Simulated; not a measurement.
# P6KYCs2, Hartree-Fock: a self-consistent calculation at fixed positions

Program: an electronic-structure code (development build), plane waves with its own PAW datasets. The cell is a known structure type with other elements put in, at an estimated volume. It was generated, and needn't be a real material.

## Input

Lengths are in Å, energies in eV and positions fractional. Keys for the starting density, mixing and convergence are left out.

```yaml
crystal:
  lattice:
    - [0.0, 4.971665, 4.971665]
    - [4.971665, 0.0, 4.971665]
    - [4.971665, 4.971665, 0.0]
  atoms:
    - { symbol: P, position: [0.775, 0.225, 0.225] }
    - { symbol: P, position: [0.225, 0.775, 0.225] }
    - { symbol: P, position: [0.225, 0.775, 0.775] }
    - { symbol: P, position: [0.775, 0.225, 0.775] }
    - { symbol: P, position: [0.225, 0.225, 0.775] }
    - { symbol: P, position: [0.775, 0.775, 0.225] }
    - { symbol: K, position: [0.5, 0.5, 0.5] }
    - { symbol: "Y", position: [0.0, 0.0, 0.0] }
    - { symbol: Cs, position: [0.25, 0.25, 0.25] }
    - { symbol: Cs, position: [0.75, 0.75, 0.75] }
kpoints:
  mp_grid: { grid: [2, 2, 2], shift: [0, 0, 0] }
magnetization:
  spin_polarized: false
scf:
  occupations: { method: fermi_dirac }
hamiltonian:
  pseudopotentials: { kind: paw }
  xc: hf
basis:
  ecutwfc: 420
```

## Result

The hybrid ran on the mesh above. Its free energy and density were then corrected to a 3×3×3 mesh, by adding the change that a PBE run showed between the two meshes.

- Free energy: -20971.0749 eV per cell, -2097.1075 eV per atom (its zero depends on the PAW datasets)
- Valence electrons: 68
- k-points at the start of the run: 3
- Spin: not polarised

Electrons near each atom are the smooth valence density's integral over a sphere (radii in Å: P 1.39, K 1.40, Y 1.40, Cs 1.40). The spheres may overlap, only waves up to 11 Å⁻¹ are summed, and the values aren't ionic charges.

| Atom | Electrons |
|---|---|
| P 1 | 4.38 |
| P 2 | 4.38 |
| P 3 | 4.38 |
| P 4 | 4.38 |
| P 5 | 4.38 |
| P 6 | 4.38 |
| K 7 | 8.13 |
| Y 8 | 10.58 |
| Cs 9 | 6.73 |
| Cs 10 | 6.73 |

Long-wave Fourier components of the smooth valence density, as its integral over the cell times exp(-iG·r), in electrons:

| h k l | d, Å | Re | Im |
|---|---|---|---|
| 0 0 1 | 5.741 | 5.12 | 0.00 |
| 0 1 0 | 5.741 | 5.12 | 0.00 |
| 1 0 0 | 5.741 | 5.12 | 0.00 |
| 1 1 1 | 5.741 | 5.12 | 0.00 |
| 0 1 1 | 4.972 | 10.7 | 0.00 |
| 1 0 1 | 4.972 | 10.7 | 0.00 |
| 1 1 0 | 4.972 | 10.7 | 0.00 |
| 0 1 -1 | 3.515 | 15.7 | 0.00 |
| 1 0 -1 | 3.515 | 15.7 | 0.00 |
| 1 1 2 | 3.515 | 15.7 | 0.00 |
| 1 2 1 | 3.515 | 15.7 | 0.00 |
| 1 -1 0 | 3.515 | 15.7 | 0.00 |
| 2 1 1 | 3.515 | 15.7 | 0.00 |
| 0 1 2 | 2.998 | -0.40 | 0.00 |

This state isn't known to be the ground state.
